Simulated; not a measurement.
# Al2ZnTe4Cr, PBE with spin-orbit coupling: a self-consistent calculation at fixed positions

Program: an electronic-structure code (development build), plane waves with its own PAW datasets. The cell is a crystal's, with a point defect. It was generated, and needn't be a real material.

## Input

Lengths are in Å, energies in eV and positions fractional. Keys for the starting density, mixing and convergence are left out.

```yaml
crystal:
  lattice:
    - [-0.037996, 6.114328, -0.100568]
    - [6.118084, -0.037996, 0.003667]
    - [3.03631, 3.140587, -6.185626]
  atoms:
    - { symbol: Al, position: [0.524992, 0.539493, 0.963728] }
    - { symbol: Zn, position: [0.970873, 0.998167, 0.999446] }
    - { symbol: Al, position: [0.795216, 0.250504, 0.478036] }
    - { symbol: Te, position: [0.440782, 0.400977, 0.737902] }
    - { symbol: Te, position: [0.614081, 0.183773, 0.250901] }
    - { symbol: Te, position: [0.856956, 0.844721, 0.782103] }
    - { symbol: Te, position: [0.20254, 0.663413, 0.187463] }
    - { symbol: Cr, position: [0.630078, 0.675352, 0.313127] }
kpoints:
  mp_grid: { grid: [4, 4, 3], shift: [0.0, 0.5, 0.0] }
magnetization:
  noncollinear: true
  spin_orbit: true
scf:
  occupations: { method: gaussian, width: 0.0986 }
hamiltonian:
  pseudopotentials: { kind: paw_fr }
  xc: pbe
basis:
  ecutwfc: 420
```

## Result

- Free energy: -35699.1481 eV per cell, -4462.3935 eV per atom (its zero depends on the PAW datasets)
- Energy extrapolated to zero smearing: -35699.1231 eV per cell
- Valence electrons: 96
- k-points at the start of the run: 24
- Spin: spinor wavefunctions, with every site's spin moment under 0.01 μB

Electrons near each atom are the smooth valence density's integral over a sphere (radii in Å: Al 1.40, Zn 1.40, Te 1.40, Cr 1.40). The spheres may overlap, only waves up to 11 Å⁻¹ are summed, and the values aren't ionic charges.

| Atom | Electrons |
|---|---|
| Al 1 | 2.80 |
| Zn 2 | 11.30 |
| Al 3 | 2.01 |
| Te 4 | 14.29 |
| Te 5 | 14.19 |
| Te 6 | 14.37 |
| Te 7 | 14.22 |
| Cr 8 | 13.08 |

Long-wave Fourier components of the smooth valence density, as its integral over the cell times exp(-iG·r), in electrons:

| h k l | d, Å | Re | Im |
|---|---|---|---|
| 0 0 1 | 6.135 | 12.9 | -10.6 |
| 1 0 1 | 5.544 | 15.6 | 4.06 |
| 0 1 0 | 5.477 | -1.63 | 12.2 |
| 0 1 1 | 5.473 | 15.6 | 7.54 |
| 1 0 0 | 5.399 | -9.46 | 14.3 |
| 1 -1 0 | 4.351 | 21.7 | -0.83 |
| 1 1 1 | 4.297 | 1.61 | 6.53 |
| 1 -1 1 | 3.590 | 8.28 | 33.0 |
| 1 1 2 | 3.558 | 11.9 | -35.4 |
| 1 -1 -1 | 3.509 | 0.16 | -29.5 |
| 1 1 0 | 3.483 | 19.7 | 28.6 |
| 1 0 2 | 3.452 | 6.02 | -9.90 |
| 0 1 -1 | 3.401 | 5.31 | 1.07 |
| 0 1 2 | 3.399 | 9.92 | -1.55 |

A later search on this cell and these settings reached a state 213 meV per atom lower, so the state above isn't the ground state.
